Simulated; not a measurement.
# Sr2Zn2Si2S8, a composed functional: a self-consistent calculation at fixed positions

Program: an electronic-structure code (development build), plane waves with its own PAW datasets. The cell is a known structure type with other elements put in, then strained and with its atoms displaced. It was generated, and needn't be a real material.

## Input

Lengths are in Å, energies in eV and positions fractional. Keys for the starting density, mixing and convergence are left out.

```yaml
crystal:
  lattice:
    - [-10.139504, 0.19445, -0.136146]
    - [0.138197, -4.763685, 3.060349]
    - [-0.053852, 4.953014, 3.362184]
  atoms:
    - { symbol: Sr, position: [0.020206, 0.014517, 0.951748] }
    - { symbol: Sr, position: [0.489086, 0.97276, 0.01656] }
    - { symbol: Zn, position: [0.235463, 0.598798, 0.308716] }
    - { symbol: Zn, position: [0.738115, 0.268686, 0.658875] }
    - { symbol: Si, position: [0.253356, 0.257854, 0.690557] }
    - { symbol: Si, position: [0.741314, 0.771659, 0.291882] }
    - { symbol: S, position: [0.576098, 0.912206, 0.468041] }
    - { symbol: S, position: [0.418475, 0.470747, 0.932274] }
    - { symbol: S, position: [0.890961, 0.851371, 0.420458] }
    - { symbol: S, position: [0.090085, 0.482291, 0.96261] }
    - { symbol: S, position: [0.283828, 0.92647, 0.742543] }
    - { symbol: S, position: [0.769663, 0.711459, 0.925101] }
    - { symbol: S, position: [0.259103, 0.201743, 0.326419] }
    - { symbol: S, position: [0.746325, 0.342255, 0.19017] }
kpoints:
  mp_grid: { grid: [2, 4, 3], shift: [0.5, 0.5, 0.0] }
magnetization:
  spin_polarized: false
scf:
  occupations: { method: fermi_dirac }
  lower_state_search: "off"
hamiltonian:
  pseudopotentials: { kind: paw }
  xc: { exchange: { slater: 0.22, b88: 0.78 }, correlation: pbe }
basis:
  ecutwfc: 420
```

## Result

- Free energy: -22070.0090 eV per cell, -1576.4292 eV per atom (its zero depends on the PAW datasets)
- Energy extrapolated to zero smearing: -22070.0059 eV per cell
- Valence electrons: 100
- k-points at the start of the run: 12
- Spin: not polarised

Electrons near each atom are the smooth valence density's integral over a sphere (radii in Å: Sr 1.40, Zn 1.40, Si 1.40, S 1.32). The spheres may overlap, only waves up to 11 Å⁻¹ are summed, and the values aren't ionic charges.

| Atom | Electrons |
|---|---|
| Sr 1 | 8.06 |
| Sr 2 | 8.12 |
| Zn 3 | 11.10 |
| Zn 4 | 10.98 |
| Si 5 | 3.98 |
| Si 6 | 5.21 |
| S 7 | 5.53 |
| S 8 | 5.37 |
| S 9 | 5.84 |
| S 10 | 5.35 |
| S 11 | 5.55 |
| S 12 | 5.48 |
| S 13 | 5.49 |
| S 14 | 5.30 |

Long-wave Fourier components of the smooth valence density, as its integral over the cell times exp(-iG·r), in electrons:

| h k l | d, Å | Re | Im |
|---|---|---|---|
| 1 0 0 | 10.131 | -1.92 | -1.08 |
| 0 0 1 | 5.506 | 7.36 | -1.57 |
| 0 1 0 | 5.204 | 4.34 | -0.65 |
| 2 0 0 | 5.065 | -21.0 | -0.48 |
| 0 1 -1 | 4.849 | -10.0 | -5.55 |
| 1 0 -1 | 4.841 | 8.84 | -3.36 |
| 1 0 1 | 4.834 | -6.08 | -4.58 |
| 1 -1 0 | 4.715 | -7.40 | 4.48 |
| 1 1 0 | 4.547 | 2.01 | 6.12 |
| 1 -1 1 | 4.444 | 14.0 | -2.72 |
| 1 1 -1 | 4.307 | -13.3 | -12.5 |
| 2 0 -1 | 3.731 | 19.4 | -3.36 |
| 2 0 1 | 3.725 | 17.0 | 4.60 |
| 2 -1 0 | 3.713 | 20.0 | -4.93 |

This state isn't known to be the ground state.
